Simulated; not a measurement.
# ZnSb6Sn, r2SCAN: a self-consistent calculation at fixed positions

Program: an electronic-structure code (development build), plane waves with its own PAW datasets. The cell is a known structure type with other elements put in, at an estimated volume. It was generated, and needn't be a real material.

## Input

Lengths are in Å, energies in eV and positions fractional. Keys for the starting density, mixing and convergence are left out.

```yaml
crystal:
  lattice:
    - [6.612694, 0.0, 0.0]
    - [-3.306347, 5.726763, 0.0]
    - [-3.306347, 1.908921, 5.832165]
  atoms:
    - { symbol: Zn, position: [0.5, 0.5, 0.5] }
    - { symbol: Sb, position: [0.421, 0.981, 0.249] }
    - { symbol: Sb, position: [0.019, 0.191, 0.249] }
    - { symbol: Sb, position: [0.809, 0.579, 0.249] }
    - { symbol: Sb, position: [0.579, 0.019, 0.751] }
    - { symbol: Sb, position: [0.981, 0.809, 0.751] }
    - { symbol: Sb, position: [0.191, 0.421, 0.751] }
    - { symbol: Sn, position: [0.0, 0.0, 0.0] }
kpoints:
  mp_grid: { grid: [4, 4, 3], shift: [0.0, 0.0, 0.5] }
magnetization:
  spin_polarized: false
scf:
  occupations: { method: fermi_dirac, width: 0.0269 }
  lower_state_search: "off"
hamiltonian:
  pseudopotentials: { kind: paw }
  xc: r2scan
basis:
  ecutwfc: 500
```

## Result

- Free energy: -48351.4407 eV per cell, -6043.9301 eV per atom (its zero depends on the PAW datasets)
- Energy extrapolated to zero smearing: -48351.4352 eV per cell
- Valence electrons: 116
- k-points at the start of the run: 26
- Spin: not polarised

Electrons near each atom are the smooth valence density's integral over a sphere (radii in Å: Zn 1.40, Sb 1.40, Sn 1.40). The spheres may overlap, only waves up to 11 Å⁻¹ are summed, and the values aren't ionic charges.

| Atom | Electrons |
|---|---|
| Zn 1 | 11.01 |
| Sb 2 | 13.10 |
| Sb 3 | 13.10 |
| Sb 4 | 13.10 |
| Sb 5 | 13.10 |
| Sb 6 | 13.10 |
| Sb 7 | 13.10 |
| Sn 8 | 13.17 |

Long-wave Fourier components of the smooth valence density, as its integral over the cell times exp(-iG·r), in electrons:

| h k l | d, Å | Re | Im |
|---|---|---|---|
| 0 0 1 | 5.832 | 1.52 | 0.00 |
| 0 1 0 | 5.443 | 12.7 | 0.00 |
| 1 0 0 | 5.443 | 12.7 | 0.00 |
| 1 -1 -1 | 5.443 | 12.7 | 0.00 |
| 0 1 1 | 4.791 | 13.2 | 0.00 |
| 1 0 -1 | 4.791 | 13.2 | 0.00 |
| 1 -1 0 | 4.791 | 13.2 | 0.00 |
| 0 1 -1 | 3.476 | 25.0 | 0.00 |
| 1 -1 -2 | 3.476 | 25.0 | 0.00 |
| 1 0 1 | 3.476 | 25.0 | 0.00 |
| 1 1 0 | 3.306 | -7.72 | 0.00 |
| 1 -2 -1 | 3.306 | -7.70 | 0.00 |
| 2 -1 -1 | 3.306 | -7.70 | 0.00 |
| 0 1 2 | 2.986 | -8.70 | 0.00 |

This state isn't known to be the ground state.
